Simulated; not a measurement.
# Ce4Hg4Au4, r2SCAN: a self-consistent calculation at fixed positions

Program: an electronic-structure code (development build), plane waves with its own PAW datasets. The cell is a known structure type with other elements put in, at an estimated volume. It was generated, and needn't be a real material.

## Input

Lengths are in Å, energies in eV and positions fractional. Keys for the starting density, mixing and convergence are left out.

```yaml
crystal:
  lattice:
    - [4.534376, 0.0, 0.0]
    - [-2.267183, 3.926888, 0.0]
    - [0.0, 0.0, 16.347627]
  atoms:
    - { symbol: Ce, position: [0.0, 0.0, 0.0] }
    - { symbol: Ce, position: [0.0, 0.0, 0.5] }
    - { symbol: Hg, position: [0.33333, 0.66667, 0.11244] }
    - { symbol: Hg, position: [0.66667, 0.33333, 0.61244] }
    - { symbol: Hg, position: [0.33333, 0.66667, 0.38756] }
    - { symbol: Hg, position: [0.66667, 0.33333, 0.88756] }
    - { symbol: Au, position: [0.66667, 0.33333, 0.15846] }
    - { symbol: Au, position: [0.33333, 0.66667, 0.65846] }
    - { symbol: Au, position: [0.66667, 0.33333, 0.34154] }
    - { symbol: Au, position: [0.33333, 0.66667, 0.84154] }
    - { symbol: Ce, position: [0.0, 0.0, 0.25] }
    - { symbol: Ce, position: [0.0, 0.0, 0.75] }
kpoints:
  mp_grid: { grid: [5, 5, 2], shift: [0.0, 0.0, 0.5] }
magnetization:
  spin_polarized: false
scf:
  occupations: { method: fermi_dirac }
  lower_state_search: standard
hamiltonian:
  pseudopotentials: { kind: paw }
  xc: r2scan
basis:
  ecutwfc: 500
```

## Result

- Free energy: -134329.4825 eV per cell, -11194.1235 eV per atom (its zero depends on the PAW datasets)
- Energy extrapolated to zero smearing: -134328.9838 eV per cell
- Valence electrons: 204
- k-points at the start of the run: 5
- Spin: not polarised

Electrons near each atom are the smooth valence density's integral over a sphere (radii in Å: Ce 1.40, Hg 1.40, Au 1.40). The spheres may overlap, only waves up to 11 Å⁻¹ are summed, and the values aren't ionic charges.

| Atom | Electrons |
|---|---|
| Ce 1 | 9.22 |
| Ce 2 | 9.22 |
| Hg 3 | 18.80 |
| Hg 4 | 18.80 |
| Hg 5 | 18.80 |
| Hg 6 | 18.80 |
| Au 7 | 18.02 |
| Au 8 | 18.02 |
| Au 9 | 18.02 |
| Au 10 | 18.02 |
| Ce 11 | 9.31 |
| Ce 12 | 9.31 |

Long-wave Fourier components of the smooth valence density, as its integral over the cell times exp(-iG·r), in electrons:

| h k l | d, Å | Re | Im |
|---|---|---|---|
| 0 0 2 | 8.174 | -17.2 | 0.00 |
| 0 0 4 | 4.087 | -69.6 | 0.00 |
| 0 1 0 | 3.927 | -32.4 | 0.00 |
| 1 0 0 | 3.927 | -32.4 | 0.00 |
| 1 -1 0 | 3.927 | -32.4 | 0.00 |
| 0 1 1 | 3.818 | -7.52 | 0.00 |
| 0 1 -1 | 3.818 | 7.52 | 0.00 |
| 1 0 1 | 3.818 | 7.52 | 0.00 |
| 1 0 -1 | 3.818 | -7.52 | 0.00 |
| 1 -1 1 | 3.818 | -7.52 | 0.00 |
| 1 -1 -1 | 3.818 | 7.52 | 0.00 |
| 0 1 2 | 3.540 | 6.35 | 0.00 |
| 0 1 -2 | 3.540 | 6.35 | 0.00 |
| 1 0 2 | 3.540 | 6.35 | 0.00 |

This state isn't known to be the ground state.
